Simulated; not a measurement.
# NO6Ba2Ca, PBE: a self-consistent calculation at fixed positions

Program: an electronic-structure code (development build), plane waves with its own PAW datasets. The cell is a known structure type with other elements put in, at an estimated volume. It was generated, and needn't be a real material.

## Input

Lengths are in Å, energies in eV and positions fractional. Keys for the starting density, mixing and convergence are left out.

```yaml
crystal:
  lattice:
    - [0.0, 4.163657, 4.163657]
    - [4.163657, 0.0, 4.163657]
    - [4.163657, 4.163657, 0.0]
  atoms:
    - { symbol: "N", position: [0.5, 0.5, 0.5] }
    - { symbol: O, position: [0.7326, 0.2674, 0.2674] }
    - { symbol: O, position: [0.2674, 0.7326, 0.2674] }
    - { symbol: O, position: [0.2674, 0.7326, 0.7326] }
    - { symbol: O, position: [0.7326, 0.2674, 0.7326] }
    - { symbol: O, position: [0.2674, 0.2674, 0.7326] }
    - { symbol: O, position: [0.7326, 0.7326, 0.2674] }
    - { symbol: Ba, position: [0.25, 0.25, 0.25] }
    - { symbol: Ba, position: [0.75, 0.75, 0.75] }
    - { symbol: Ca, position: [0.0, 0.0, 0.0] }
kpoints:
  mp_grid: { grid: [4, 4, 4], shift: [0.0, 0.0, 0.0] }
magnetization:
  spin_polarized: false
scf:
  occupations: { method: fermi_dirac }
  lower_state_search: "off"
hamiltonian:
  pseudopotentials: { kind: paw }
  xc: pbe
basis:
  ecutwfc: 420
```

## Result

- Free energy: -17499.0686 eV per cell, -1749.9069 eV per atom (its zero depends on the PAW datasets)
- Energy extrapolated to zero smearing: -17498.8749 eV per cell
- Valence electrons: 71
- k-points at the start of the run: 8
- Spin: not polarised

Electrons near each atom are the smooth valence density's integral over a sphere (radii in Å: N 1.02, O 0.95, Ba 1.40, Ca 1.40). The spheres may overlap, only waves up to 11 Å⁻¹ are summed, and the values aren't ionic charges.

| Atom | Electrons |
|---|---|
| N 1 | 4.13 |
| O 2 | 5.45 |
| O 3 | 5.45 |
| O 4 | 5.45 |
| O 5 | 5.45 |
| O 6 | 5.45 |
| O 7 | 5.45 |
| Ba 8 | 7.36 |
| Ba 9 | 7.36 |
| Ca 10 | 8.92 |

Long-wave Fourier components of the smooth valence density, as its integral over the cell times exp(-iG·r), in electrons:

| h k l | d, Å | Re | Im |
|---|---|---|---|
| 0 0 1 | 4.808 | 0.07 | 0.00 |
| 0 1 0 | 4.808 | 0.07 | 0.00 |
| 1 0 0 | 4.808 | 0.07 | 0.00 |
| 1 1 1 | 4.808 | 0.07 | 0.00 |
| 0 1 1 | 4.164 | 10.5 | 0.00 |
| 1 0 1 | 4.164 | 10.5 | 0.00 |
| 1 1 0 | 4.164 | 10.5 | 0.00 |
| 0 1 -1 | 2.944 | 6.72 | 0.00 |
| 1 0 -1 | 2.944 | 6.72 | 0.00 |
| 1 1 2 | 2.944 | 6.72 | 0.00 |
| 1 2 1 | 2.944 | 6.72 | 0.00 |
| 1 -1 0 | 2.944 | 6.72 | 0.00 |
| 2 1 1 | 2.944 | 6.72 | 0.00 |
| 0 1 2 | 2.511 | 3.12 | 0.00 |

This state isn't known to be the ground state.
